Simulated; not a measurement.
# LaRu2Si2, PBEsol +U with spin-orbit coupling: a self-consistent calculation at fixed positions

Program: an electronic-structure code (development build), plane waves with its own PAW datasets. The cell is strained, with displaced atoms. It was generated, and needn't be a real material.

## Input

Lengths are in Å, energies in eV and positions fractional. Keys for the starting density, mixing and convergence are left out.

```yaml
crystal:
  lattice:
    - [0.069003, 4.125208, -0.002784]
    - [4.081292, 0.069003, 0.068371]
    - [1.994531, 2.100388, -4.94049]
  atoms:
    - { symbol: La, position: [0.000885, 0.98223, 0.032499] }
    - { symbol: Ru, position: [0.804308, 0.232622, 0.481196], spin: 2, spin_axis: [0.34827, 0.36675, -0.86267] }
    - { symbol: Ru, position: [0.310817, 0.716776, 0.513398], spin: 2, spin_axis: [0.34827, 0.36675, -0.86267] }
    - { symbol: Si, position: [0.365532, 0.373934, 0.240108] }
    - { symbol: Si, position: [0.655056, 0.567952, 0.742162] }
kpoints:
  mp_grid: { grid: [5, 5, 4], shift: [0.0, 0.5, 0.5] }
magnetization:
  noncollinear: true
  spin_orbit: true
scf:
  occupations: { method: fermi_dirac }
hamiltonian:
  pseudopotentials: { kind: paw_fr }
  xc: pbesol
  hubbard:
    projectors: all-electron-ortho-atomic
    sites: [{ species: Ru, l: d, u_eff: 1.82 }]
basis:
  ecutwfc: 420
```

## Result

- Free energy: -19045.5248 eV per cell, -3809.1050 eV per atom (its zero depends on the PAW datasets)
- Energy extrapolated to zero smearing: -19045.4755 eV per cell
- Valence electrons: 51
- k-points at the start of the run: 100
- Spin: spinor wavefunctions, with every site's spin moment under 0.01 μB

Electrons near each atom are the smooth valence density's integral over a sphere (radii in Å: La 1.40, Ru 1.40, Si 1.40). The spheres may overlap, only waves up to 11 Å⁻¹ are summed, and the values aren't ionic charges.

| Atom | Electrons |
|---|---|
| La 1 | 8.34 |
| Ru 2 | 15.61 |
| Ru 3 | 15.52 |
| Si 4 | 4.04 |
| Si 5 | 4.07 |

Eigenvalues of the Hubbard occupation matrices (spin and orbital together):

- Ru 2 4d: 0.67 0.67 0.73 0.73 0.77 0.77 0.80 0.80 0.82 0.82
- Ru 3 4d: 0.66 0.66 0.74 0.74 0.76 0.76 0.80 0.80 0.82 0.82

Long-wave Fourier components of the smooth valence density, as its integral over the cell times exp(-iG·r), in electrons:

| h k l | d, Å | Re | Im |
|---|---|---|---|
| 0 0 1 | 4.971 | -19.1 | -1.95 |
| 0 1 0 | 3.817 | 1.52 | -0.12 |
| 1 0 1 | 3.812 | 5.34 | -2.13 |
| 1 0 0 | 3.806 | 3.04 | 0.27 |
| 0 1 1 | 3.730 | 2.40 | -1.20 |
| 1 1 1 | 2.950 | -12.8 | 3.59 |
| 1 -1 0 | 2.852 | -10.6 | 8.37 |
| 0 1 -1 | 2.615 | 6.22 | 1.41 |
| 1 0 2 | 2.586 | 0.04 | 0.08 |
| 1 0 -1 | 2.580 | 2.66 | 0.98 |
| 1 1 0 | 2.562 | 19.0 | -3.05 |
| 0 1 2 | 2.531 | 6.04 | -0.08 |
| 1 1 2 | 2.512 | 18.2 | -3.52 |
| 1 -1 1 | 2.500 | 16.6 | -8.51 |

This state isn't known to be the ground state.
